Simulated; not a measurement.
# N4Ca2C2, PBE: a self-consistent calculation at fixed positions

Program: an electronic-structure code (development build), plane waves with its own PAW datasets. The cell is disordered. It was generated, and needn't be a real material.

## Input

Lengths are in Å, energies in eV and positions fractional. Keys for the starting density, mixing and convergence are left out.

```yaml
crystal:
  lattice:
    - [4.790045, -0.103718, 0.603936]
    - [0.153948, 5.089992, -0.341967]
    - [0.052294, 0.392921, 5.367943]
  atoms:
    - { symbol: "N", position: [0.485867, 0.291204, 0.986204] }
    - { symbol: "N", position: [0.615565, 0.663285, 0.917906] }
    - { symbol: "N", position: [0.971614, 0.863644, 0.75655] }
    - { symbol: "N", position: [0.91246, 0.103547, 0.115528] }
    - { symbol: Ca, position: [0.983208, 0.607128, 0.304986] }
    - { symbol: Ca, position: [0.458419, 0.147086, 0.479404] }
    - { symbol: C, position: [0.296486, 0.934737, 0.95914] }
    - { symbol: C, position: [0.422986, 0.647718, 0.604458] }
kpoints:
  mp_grid: { grid: [4, 4, 4], shift: [0.5, 0.5, 0.5] }
magnetization:
  spin_polarized: false
scf:
  occupations: { method: fermi_dirac }
  lower_state_search: "off"
hamiltonian:
  pseudopotentials: { kind: paw }
  xc: pbe
basis:
  ecutwfc: 420
```

## Result

- Free energy: -5654.1481 eV per cell, -706.7685 eV per atom (its zero depends on the PAW datasets)
- Energy extrapolated to zero smearing: -5654.0393 eV per cell
- Valence electrons: 48
- k-points at the start of the run: 32
- Spin: not polarised

Electrons near each atom are the smooth valence density's integral over a sphere (radii in Å: N 1.02, Ca 1.40, C 1.06). The spheres may overlap, only waves up to 11 Å⁻¹ are summed, and the values aren't ionic charges.

| Atom | Electrons |
|---|---|
| N 1 | 4.29 |
| N 2 | 4.27 |
| N 3 | 4.27 |
| N 4 | 4.30 |
| Ca 5 | 8.31 |
| Ca 6 | 8.39 |
| C 7 | 3.12 |
| C 8 | 3.20 |

Long-wave Fourier components of the smooth valence density, as the integral over the cell of the density times exp(-iG·r), in electrons:

| h k l | d, Å | Re | Im |
|---|---|---|---|
| 0 0 1 | 5.335 | 1.82 | -1.53 |
| 0 1 0 | 5.104 | 2.64 | 2.65 |
| 1 0 0 | 4.786 | -3.13 | -0.20 |
| 1 0 1 | 3.824 | 3.19 | -3.75 |
| 0 1 1 | 3.700 | -2.92 | 3.61 |
| 0 1 -1 | 3.676 | 5.21 | -2.84 |
| 1 -1 0 | 3.493 | 0.89 | -10.7 |
| 1 1 0 | 3.490 | -2.02 | 6.55 |
| 1 0 -1 | 3.348 | 0.37 | 9.75 |
| 1 1 1 | 3.066 | 9.88 | -0.03 |
| 1 -1 1 | 3.054 | 5.22 | 10.4 |
| 1 -1 -1 | 2.805 | 7.40 | -3.69 |
| 1 1 -1 | 2.794 | 4.20 | -10.3 |
| 0 0 2 | 2.667 | 4.83 | 3.58 |

This state isn't known to be the ground state.
